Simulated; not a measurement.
# Ga6Tl2H6, r2SCAN: a self-consistent calculation at fixed positions

Program: an electronic-structure code (development build), plane waves with its own PAW datasets. The cell is a known structure type with other elements put in, at an estimated volume, with no exact symmetry. It was generated, and needn't be a real material.

## Input

Lengths are in Å, energies in eV and positions fractional. Keys for the starting density, mixing and convergence are left out.

```yaml
crystal:
  lattice:
    - [-0.04224256, 4.83829376, 4.88706747]
    - [4.80073416, 0.01215469, 4.83267022]
    - [4.80623776, 4.78940011, 0.0066511]
  atoms:
    - { symbol: Ga, position: [0.865166, 0.130449, 0.142745] }
    - { symbol: Ga, position: [0.17284, 0.876091, 0.110498] }
    - { symbol: Ga, position: [0.147774, 0.857388, 0.863735] }
    - { symbol: Ga, position: [0.849309, 0.139093, 0.867737] }
    - { symbol: Ga, position: [0.149376, 0.165149, 0.858156] }
    - { symbol: Ga, position: [0.879807, 0.874741, 0.141269] }
    - { symbol: Tl, position: [0.251561, 0.236445, 0.261633] }
    - { symbol: Tl, position: [0.758084, 0.76387, 0.710798] }
    - { symbol: H, position: [0.742793, 0.251085, 0.260089] }
    - { symbol: H, position: [0.275813, 0.715498, 0.266361] }
    - { symbol: H, position: [0.266537, 0.746015, 0.721989] }
    - { symbol: H, position: [0.761945, 0.263559, 0.715007] }
    - { symbol: H, position: [0.270402, 0.266387, 0.73693] }
    - { symbol: H, position: [0.726865, 0.739792, 0.267565] }
kpoints:
  mp_grid: { grid: [3, 3, 3], shift: [0.5, 0.5, 0.5] }
magnetization:
  spin_polarized: false
scf:
  occupations: { method: methfessel_paxton, width: 0.0577 }
  lower_state_search: "off"
hamiltonian:
  pseudopotentials: { kind: paw }
  xc: r2scan
basis:
  ecutwfc: 500
```

## Result

- Free energy: -45713.7802 eV per cell, -3265.2700 eV per atom (its zero depends on the PAW datasets)
- Energy extrapolated to zero smearing: -45713.7802 eV per cell
- Valence electrons: 110
- k-points at the start of the run: 14
- Spin: not polarised

Electrons near each atom are the smooth valence density's integral over a sphere (radii in Å: Ga 1.40, Tl 1.40, H 0.66). The spheres may overlap, only waves up to 11 Å⁻¹ are summed, and the values aren't ionic charges.

| Atom | Electrons |
|---|---|
| Ga 1 | 15.82 |
| Ga 2 | 15.23 |
| Ga 3 | 14.91 |
| Ga 4 | 14.84 |
| Ga 5 | 14.64 |
| Ga 6 | 15.84 |
| Tl 7 | 11.13 |
| Tl 8 | 11.13 |
| H 9 | 1.03 |
| H 10 | 0.88 |
| H 11 | 0.92 |
| H 12 | 0.99 |
| H 13 | 1.13 |
| H 14 | 0.77 |

Long-wave Fourier components of the smooth valence density, as its integral over the cell times exp(-iG·r), in electrons:

| h k l | d, Å | Re | Im |
|---|---|---|---|
| 1 0 0 | 5.633 | 41.9 | -2.83 |
| 1 1 1 | 5.567 | 43.7 | -4.11 |
| 0 0 1 | 5.557 | 41.8 | 0.54 |
| 0 1 0 | 5.549 | 45.9 | -1.93 |
| 1 1 0 | 4.856 | 22.3 | -1.23 |
| 0 1 1 | 4.824 | 23.0 | -3.95 |
| 1 0 1 | 4.807 | 22.2 | -4.27 |
| 1 0 -1 | 3.439 | 25.7 | -4.22 |
| 2 1 1 | 3.438 | 23.6 | 1.13 |
| 1 -1 0 | 3.418 | 25.0 | 0.96 |
| 1 2 1 | 3.406 | 26.9 | 0.41 |
| 0 1 -1 | 3.395 | 28.3 | 0.38 |
| 1 1 2 | 3.393 | 26.9 | -2.22 |
| 2 1 0 | 2.944 | 1.22 | 3.17 |

This state isn't known to be the ground state.
